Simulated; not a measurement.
# YPd3, PBE: a self-consistent calculation at fixed positions

Program: an electronic-structure code (development build), plane waves with its own PAW datasets. The cell matches entry 1523569 of the Crystallography Open Database, at 1.004 times its volume per atom.

## Input

Lengths are in Å, energies in eV and positions fractional. Keys for the starting density, mixing and convergence are left out.

```yaml
crystal:
  lattice:
    - [4.06611, 0.0, 0.0]
    - [0.0, 4.06611, 0.0]
    - [0.0, 0.0, 4.06611]
  atoms:
    - { symbol: "Y", position: [0.0, 0.0, 0.0] }
    - { symbol: Pd, position: [0.0, 0.5, 0.5] }
    - { symbol: Pd, position: [0.5, 0.0, 0.5] }
    - { symbol: Pd, position: [0.5, 0.5, 0.0] }
kpoints:
  mp_grid: { grid: [5, 5, 5], shift: [0.0, 0.0, 0.0] }
magnetization:
  spin_polarized: false
scf:
  occupations: { method: fermi_dirac }
  lower_state_search: "off"
hamiltonian:
  pseudopotentials: { kind: paw }
  xc: pbe
basis:
  ecutwfc: 420
```

## Result

- Free energy: -24770.6525 eV per cell, -6192.6631 eV per atom (its zero depends on the PAW datasets)
- Energy extrapolated to zero smearing: -24770.6125 eV per cell
- Valence electrons: 65
- k-points at the start of the run: 10
- Spin: not polarised

Electrons near each atom are the smooth valence density's integral over a sphere (radii in Å: Y 1.40, Pd 1.40). The spheres may overlap, only waves up to 11 Å⁻¹ are summed, and the values aren't ionic charges.

| Atom | Electrons |
|---|---|
| Y 1 | 9.12 |
| Pd 2 | 17.39 |
| Pd 3 | 17.39 |
| Pd 4 | 17.39 |

Long-wave Fourier components of the smooth valence density, as its integral over the cell times exp(-iG·r), in electrons:

| h k l | d, Å | Re | Im |
|---|---|---|---|
| 0 0 1 | 4.066 | -7.06 | 0.00 |
| 0 1 0 | 4.066 | -7.06 | 0.00 |
| 1 0 0 | 4.066 | -7.06 | 0.00 |
| 0 1 1 | 2.875 | -6.25 | 0.00 |
| 0 1 -1 | 2.875 | -6.25 | 0.00 |
| 1 0 1 | 2.875 | -6.25 | 0.00 |
| 1 0 -1 | 2.875 | -6.25 | 0.00 |
| 1 1 0 | 2.875 | -6.25 | 0.00 |
| 1 -1 0 | 2.875 | -6.25 | 0.00 |
| 1 1 1 | 2.348 | 31.2 | 0.00 |
| 1 1 -1 | 2.348 | 31.2 | 0.00 |
| 1 -1 1 | 2.348 | 31.2 | 0.00 |
| 1 -1 -1 | 2.348 | 31.2 | 0.00 |
| 0 0 2 | 2.033 | 25.7 | 0.00 |

This state isn't known to be the ground state.
